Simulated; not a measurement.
# Cd2Cu4Si2Se8, PBE: a self-consistent calculation at fixed positions

Program: an electronic-structure code (development build), plane waves with its own PAW datasets. The cell is a known structure type with other elements put in, then strained and with its atoms displaced. It was generated, and needn't be a real material.

## Input

Lengths are in Å, energies in eV and positions fractional. Keys for the starting density, mixing and convergence are left out.

```yaml
crystal:
  lattice:
    - [7.87343, 0.066089, 0.030781]
    - [0.056292, 6.775325, -0.053444]
    - [0.025282, -0.051535, 6.475018]
  atoms:
    - { symbol: Cd, position: [0.00251, 0.345463, 0.87106] }
    - { symbol: Cd, position: [0.485626, 0.652699, 0.376007] }
    - { symbol: Cu, position: [0.256323, 0.174146, 0.36818] }
    - { symbol: Cu, position: [0.25689, 0.828623, 0.864079] }
    - { symbol: Cu, position: [0.747106, 0.179892, 0.374874] }
    - { symbol: Cu, position: [0.742133, 0.825667, 0.872412] }
    - { symbol: Si, position: [0.002447, 0.682912, 0.366414] }
    - { symbol: Si, position: [0.501042, 0.323325, 0.872175] }
    - { symbol: Se, position: [0.006137, 0.365884, 0.472755] }
    - { symbol: Se, position: [0.495977, 0.636497, 0.965548] }
    - { symbol: Se, position: [0.998728, 0.692452, 0.037062] }
    - { symbol: Se, position: [0.507414, 0.290455, 0.533676] }
    - { symbol: Se, position: [0.270546, 0.154056, 0.993835] }
    - { symbol: Se, position: [0.223009, 0.83785, 0.506167] }
    - { symbol: Se, position: [0.718537, 0.169165, 0.998181] }
    - { symbol: Se, position: [0.774644, 0.831909, 0.507346] }
kpoints:
  mp_grid: { grid: [3, 3, 3], shift: [0.5, 0.0, 0.5] }
magnetization:
  spin_polarized: false
scf:
  occupations: { method: fermi_dirac }
  lower_state_search: "off"
hamiltonian:
  pseudopotentials: { kind: paw }
  xc: pbe
basis:
  ecutwfc: 420
```

## Result

- Free energy: -88038.8790 eV per cell, -5502.4299 eV per atom (its zero depends on the PAW datasets)
- Energy extrapolated to zero smearing: -88038.8788 eV per cell
- Valence electrons: 252
- k-points at the start of the run: 14
- Spin: not polarised

Electrons near each atom are the smooth valence density's integral over a sphere (radii in Å: Cd 1.40, Cu 1.40, Si 1.40, Se 1.40). The spheres may overlap, only waves up to 11 Å⁻¹ are summed, and the values aren't ionic charges.

| Atom | Electrons |
|---|---|
| Cd 1 | 18.79 |
| Cd 2 | 18.75 |
| Cu 3 | 18.60 |
| Cu 4 | 18.70 |
| Cu 5 | 18.65 |
| Cu 6 | 18.61 |
| Si 7 | 4.00 |
| Si 8 | 4.00 |
| Se 9 | 15.25 |
| Se 10 | 15.29 |
| Se 11 | 15.32 |
| Se 12 | 15.35 |
| Se 13 | 15.24 |
| Se 14 | 15.29 |
| Se 15 | 15.29 |
| Se 16 | 15.22 |

Long-wave Fourier components of the smooth valence density, as the integral over the cell of the density times exp(-iG·r), in electrons:

| h k l | d, Å | Re | Im |
|---|---|---|---|
| 1 0 0 | 7.872 | -2.68 | -2.25 |
| 0 1 0 | 6.774 | 11.3 | -0.49 |
| 0 0 1 | 6.474 | -1.08 | 3.12 |
| 1 1 0 | 5.178 | -0.75 | -11.9 |
| 1 -1 0 | 5.093 | -4.47 | 9.86 |
| 1 0 1 | 5.020 | 10.3 | 9.50 |
| 1 0 -1 | 4.981 | 11.6 | -8.40 |
| 0 1 -1 | 4.718 | 19.9 | 16.4 |
| 0 1 1 | 4.644 | -20.0 | 19.6 |
| 1 1 -1 | 4.057 | -11.4 | 4.53 |
| 1 -1 1 | 4.037 | -7.26 | -5.53 |
| 1 1 1 | 4.030 | -5.44 | -9.94 |
| 1 -1 -1 | 3.970 | -3.53 | 7.15 |
| 2 0 0 | 3.936 | -27.4 | -0.58 |

This state isn't known to be the ground state.
